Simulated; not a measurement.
# Sc2Mn2P2O2Mg2Tl2, a composed functional: a self-consistent calculation at fixed positions

Program: an electronic-structure code (development build), plane waves with its own PAW datasets. The cell is a stack of two films. It was generated, and needn't be a real material.

## Input

Lengths are in Å, energies in eV and positions fractional. Keys for the starting density, mixing and convergence are left out.

```yaml
crystal:
  lattice:
    - [3.763443, -0.020625, 0.044734]
    - [0.024855, -4.529608, -0.066353]
    - [0.16016, 0.197136, 13.500282]
  atoms:
    - { symbol: Sc, position: [0.447367, 0.964375, 0.211408] }
    - { symbol: Sc, position: [0.908315, 0.537231, 0.041956] }
    - { symbol: Mn, position: [0.483762, 0.486768, 0.380709] }
    - { symbol: Mn, position: [0.935876, 0.997954, 0.381831] }
    - { symbol: P, position: [0.44741, 0.013245, 0.489165] }
    - { symbol: P, position: [0.936771, 0.514406, 0.294878] }
    - { symbol: O, position: [0.474475, 0.479844, 0.1447] }
    - { symbol: O, position: [0.930783, 0.000556, 0.129513] }
    - { symbol: Mg, position: [0.517761, 0.723935, 0.638879] }
    - { symbol: Mg, position: [0.49223, 0.248032, 0.870427] }
    - { symbol: Tl, position: [0.051047, 0.22842, 0.649363] }
    - { symbol: Tl, position: [0.029016, 0.719933, 0.866189] }
kpoints:
  mp_grid: { grid: [5, 4, 2], shift: [0.0, 0.0, 0.5] }
magnetization:
  spin_polarized: false
scf:
  occupations: { method: gaussian, width: 0.1228 }
  lower_state_search: "off"
hamiltonian:
  pseudopotentials: { kind: paw }
  xc: { exchange: { rpw86: 0.89, b88: 0.11 }, correlation: pbe }
total_charge: -2
basis:
  ecutwfc: 420
```

## Result

- Free energy: -41725.2025 eV per cell, -3477.1002 eV per atom (its zero depends on the PAW datasets)
- Energy extrapolated to zero smearing: -41725.1611 eV per cell
- Valence electrons: 122
- k-points at the start of the run: 20
- Spin: not polarised

Electrons near each atom are the smooth valence density's integral over a sphere (radii in Å: Sc 1.40, Mn 1.40, P 1.39, O 0.95, Mg 1.40, Tl 1.40). The spheres may overlap, only waves up to 11 Å⁻¹ are summed, and the values aren't ionic charges.

| Atom | Electrons |
|---|---|
| Sc 1 | 9.57 |
| Sc 2 | 9.62 |
| Mn 3 | 14.82 |
| Mn 4 | 14.67 |
| P 5 | 4.72 |
| P 6 | 5.00 |
| O 7 | 5.61 |
| O 8 | 5.63 |
| Mg 9 | 9.05 |
| Mg 10 | 9.02 |
| Tl 11 | 11.46 |
| Tl 12 | 11.57 |

Long-wave Fourier components of the smooth valence density, as its integral over the cell times exp(-iG·r), in electrons:

| h k l | d, Å | Re | Im |
|---|---|---|---|
| 0 0 1 | 13.493 | -5.80 | -12.9 |
| 0 0 2 | 6.747 | -5.88 | 10.5 |
| 0 1 0 | 4.528 | -1.70 | 2.02 |
| 0 0 3 | 4.498 | 8.29 | -5.50 |
| 0 1 -1 | 4.331 | -10.4 | 7.18 |
| 0 1 1 | 4.255 | -6.85 | -0.34 |
| 0 1 -2 | 3.812 | -7.25 | 2.83 |
| 1 0 0 | 3.763 | -1.12 | 2.89 |
| 0 1 2 | 3.709 | -5.92 | -1.87 |
| 1 0 1 | 3.647 | 12.8 | 7.27 |
| 1 0 -1 | 3.602 | 1.34 | -3.25 |
| 0 0 4 | 3.373 | -49.0 | 9.16 |
| 1 0 2 | 3.320 | 5.31 | 5.63 |
| 1 0 -2 | 3.253 | 7.77 | 4.13 |

This state isn't known to be the ground state.
